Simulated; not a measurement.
# Sr2Cd4Sb4, r2SCAN: a self-consistent calculation at fixed positions

Program: an electronic-structure code (development build), plane waves with its own PAW datasets. The cell is a known structure type with other elements put in, at an estimated volume, with no exact symmetry. It was generated, and needn't be a real material.

## Input

Lengths are in Å, energies in eV and positions fractional. Keys for the starting density, mixing and convergence are left out.

```yaml
crystal:
  lattice:
    - [6.81795588, 3.85447452, -0.08705628]
    - [-2.32498957, 3.94512555, 0.00775756]
    - [-0.0787466, -0.03058575, 7.63305372]
  atoms:
    - { symbol: Sr, position: [0.00836, 0.992557, 0.993801] }
    - { symbol: Sr, position: [0.500775, 0.48928, 0.991416] }
    - { symbol: Cd, position: [0.161444, 0.513218, 0.637826] }
    - { symbol: Cd, position: [0.669247, 0.018698, 0.624993] }
    - { symbol: Cd, position: [0.333086, 0.009834, 0.372295] }
    - { symbol: Cd, position: [0.840031, 0.524815, 0.354318] }
    - { symbol: Sb, position: [0.181578, 0.502409, 0.259106] }
    - { symbol: Sb, position: [0.671368, 0.0113, 0.254662] }
    - { symbol: Sb, position: [0.322286, 0.990091, 0.749379] }
    - { symbol: Sb, position: [0.828093, 0.495052, 0.765279] }
kpoints:
  mp_grid: { grid: [3, 4, 3], shift: [0.5, 0.0, 0.5] }
magnetization:
  spin_polarized: true
scf:
  occupations: { method: fermi_dirac, width: 0.0421 }
hamiltonian:
  pseudopotentials: { kind: paw }
  xc: r2scan
basis:
  ecutwfc: 500
```

## Result

- Free energy: -66184.9753 eV per cell, -6618.4975 eV per atom (its zero depends on the PAW datasets)
- Energy extrapolated to zero smearing: -66184.9753 eV per cell
- Valence electrons: 160
- k-points at the start of the run: 19
- Spin: collinear, with every site's spin moment under 0.01 μB

Electrons near each atom are the smooth valence density's integral over a sphere (radii in Å: Sr 1.40, Cd 1.40, Sb 1.40). The spheres may overlap, only waves up to 11 Å⁻¹ are summed, and the values aren't ionic charges.

| Atom | Electrons |
|---|---|
| Sr 1 | 8.08 |
| Sr 2 | 8.07 |
| Cd 3 | 18.84 |
| Cd 4 | 18.79 |
| Cd 5 | 18.84 |
| Cd 6 | 18.80 |
| Sb 7 | 13.36 |
| Sb 8 | 13.34 |
| Sb 9 | 13.37 |
| Sb 10 | 13.34 |

Long-wave Fourier components of the smooth valence density, as its integral over the cell times exp(-iG·r), in electrons:

| h k l | d, Å | Re | Im |
|---|---|---|---|
| 1 0 0 | 7.829 | 1.14 | -0.98 |
| 0 0 1 | 7.632 | -32.3 | -0.02 |
| 1 0 -1 | 5.526 | -0.39 | 0.57 |
| 1 0 1 | 5.406 | 2.06 | 2.29 |
| 0 1 0 | 4.579 | 0.08 | 0.55 |
| 1 -1 0 | 3.984 | -41.1 | -4.07 |
| 0 1 1 | 3.932 | -2.49 | -0.39 |
| 1 1 0 | 3.922 | -37.7 | 3.96 |
| 0 1 -1 | 3.921 | -3.69 | -0.60 |
| 2 0 0 | 3.915 | -43.3 | -0.02 |
| 0 0 2 | 3.816 | -37.6 | 4.58 |
| 1 -1 -1 | 3.552 | 33.5 | 1.96 |
| 2 0 -1 | 3.515 | 23.1 | 0.61 |
| 1 -1 1 | 3.511 | 28.0 | -4.40 |

This state isn't known to be the ground state.
